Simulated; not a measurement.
# TaCuN2, B3LYP: a self-consistent calculation at fixed positions

Program: an electronic-structure code (development build), plane waves with its own PAW datasets. The cell is strained, with displaced atoms. It was generated, and needn't be a real material.

## Input

Lengths are in Å, energies in eV and positions fractional. Keys for the starting density, mixing and convergence are left out.

```yaml
crystal:
  lattice:
    - [3.163262, -0.017378, -0.020402]
    - [-1.59668, 2.824786, -0.020808]
    - [-0.027782, -1.943761, 5.995788]
  atoms:
    - { symbol: Ta, position: [0.513028, 0.992918, 0.485808], spin: 0.0 }
    - { symbol: Cu, position: [0.03351, 0.053145, 0.005179], spin: 1.0 }
    - { symbol: "N", position: [0.15269, 0.309071, 0.339038], spin: 0.0 }
    - { symbol: "N", position: [0.860127, 0.709963, 0.636123], spin: 0.0 }
kpoints:
  mp_grid: { grid: [4, 4, 2], shift: [0, 0, 0] }
magnetization:
  spin_polarized: true
scf:
  occupations: { method: gaussian, width: 0.1958 }
hamiltonian:
  pseudopotentials: { kind: paw }
  xc: b3lyp
basis:
  ecutwfc: 420
```

## Result

The hybrid ran on the mesh above. Its free energy and density were then corrected to a 7×7×3 mesh, by adding the change that a BLYP run showed between the two meshes.

- Free energy: -17348.7574 eV per cell, -4337.1893 eV per atom (its zero depends on the PAW datasets)
- Valence electrons: 42
- k-points at the start of the run: 20
- Spin: collinear, with every site's spin moment under 0.01 μB

Electrons near each atom are the smooth valence density's integral over a sphere (radii in Å: Ta 1.40, Cu 1.40, N 1.02). The spheres may overlap, only waves up to 11 Å⁻¹ are summed, and the values aren't ionic charges.

| Atom | Electrons |
|---|---|
| Ta 1 | 11.89 |
| Cu 2 | 18.38 |
| N 3 | 5.22 |
| N 4 | 5.13 |

Long-wave Fourier components of the smooth valence density, as its integral over the cell times exp(-iG·r), in electrons:

| h k l | d, Å | Re | Im |
|---|---|---|---|
| 0 0 1 | 5.974 | 1.60 | -1.92 |
| 0 0 2 | 2.987 | 18.8 | -0.14 |
| 0 1 -1 | 2.791 | 13.9 | -4.80 |
| 1 -1 0 | 2.738 | 11.9 | 2.55 |
| 1 0 0 | 2.704 | 11.9 | -2.60 |
| 0 1 0 | 2.669 | 16.6 | -4.16 |
| 1 -1 1 | 2.647 | 21.2 | 1.22 |
| 1 0 -1 | 2.641 | 20.6 | -3.56 |
| 0 1 -2 | 2.408 | 12.8 | -3.08 |
| 1 -1 -1 | 2.357 | 11.8 | 1.32 |
| 1 0 1 | 2.318 | 11.5 | -3.25 |
| 1 0 -2 | 2.203 | 3.48 | 0.23 |
| 1 -1 2 | 2.192 | 3.38 | -0.36 |
| 0 1 1 | 2.191 | 4.57 | -5.00 |

This state isn't known to be the ground state.
